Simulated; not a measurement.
# EuF2, a composed functional: a self-consistent calculation at fixed positions

Program: an electronic-structure code (development build), plane waves with its own PAW datasets. The cell is strained, with displaced atoms. It was generated, and needn't be a real material.

## Input

Lengths are in Å, energies in eV and positions fractional. Keys for the starting density, mixing and convergence are left out.

```yaml
crystal:
  lattice:
    - [0.016435, 2.886898, 2.812997]
    - [2.896265, 0.00946, 2.819973]
    - [2.874844, 2.872453, 0.03088]
  atoms:
    - { symbol: Eu, position: [0.986999, 0.993617, 0.020344] }
    - { symbol: F, position: [0.223972, 0.245958, 0.261658] }
    - { symbol: F, position: [0.705618, 0.789692, 0.733502] }
kpoints:
  mp_grid: { grid: [6, 6, 6], shift: [0.0, 0.0, 0.0] }
magnetization:
  spin_polarized: false
scf:
  occupations: { method: fermi_dirac }
  lower_state_search: standard
hamiltonian:
  pseudopotentials: { kind: paw }
  xc: { exchange: r2scan, correlation: pbesol }
basis:
  ecutwfc: 500
```

## Result

- Free energy: -10412.6708 eV per cell, -3470.8903 eV per atom (its zero depends on the PAW datasets)
- Energy extrapolated to zero smearing: -10412.6013 eV per cell
- Valence electrons: 31
- k-points at the start of the run: 112
- Spin: not polarised

Electrons near each atom are the smooth valence density's integral over a sphere (radii in Å: Eu 1.40, F 0.96). The spheres may overlap, only waves up to 11 Å⁻¹ are summed, and the values aren't ionic charges.

| Atom | Electrons |
|---|---|
| Eu 1 | 14.82 |
| F 2 | 6.78 |
| F 3 | 6.78 |

Long-wave Fourier components of the smooth valence density, as its integral over the cell times exp(-iG·r), in electrons:

| h k l | d, Å | Re | Im |
|---|---|---|---|
| 1 1 1 | 3.314 | 10.7 | -0.04 |
| 0 1 0 | 3.299 | 12.2 | 0.24 |
| 1 0 0 | 3.288 | 9.85 | 0.72 |
| 0 0 1 | 3.265 | 9.39 | -1.36 |
| 0 1 1 | 2.877 | -1.39 | 0.22 |
| 1 0 1 | 2.875 | -1.02 | -2.95 |
| 1 1 0 | 2.801 | -1.45 | -0.04 |
| 1 -1 0 | 2.035 | 13.8 | 2.91 |
| 1 1 2 | 2.032 | 14.2 | 0.31 |
| 1 2 1 | 2.020 | 14.2 | 0.31 |
| 2 1 1 | 2.015 | 13.7 | 3.22 |
| 0 1 -1 | 1.998 | 13.7 | 0.01 |
| 1 0 -1 | 1.994 | 13.7 | 2.88 |
| 1 2 2 | 1.738 | 4.89 | -0.42 |

This state isn't known to be the ground state.
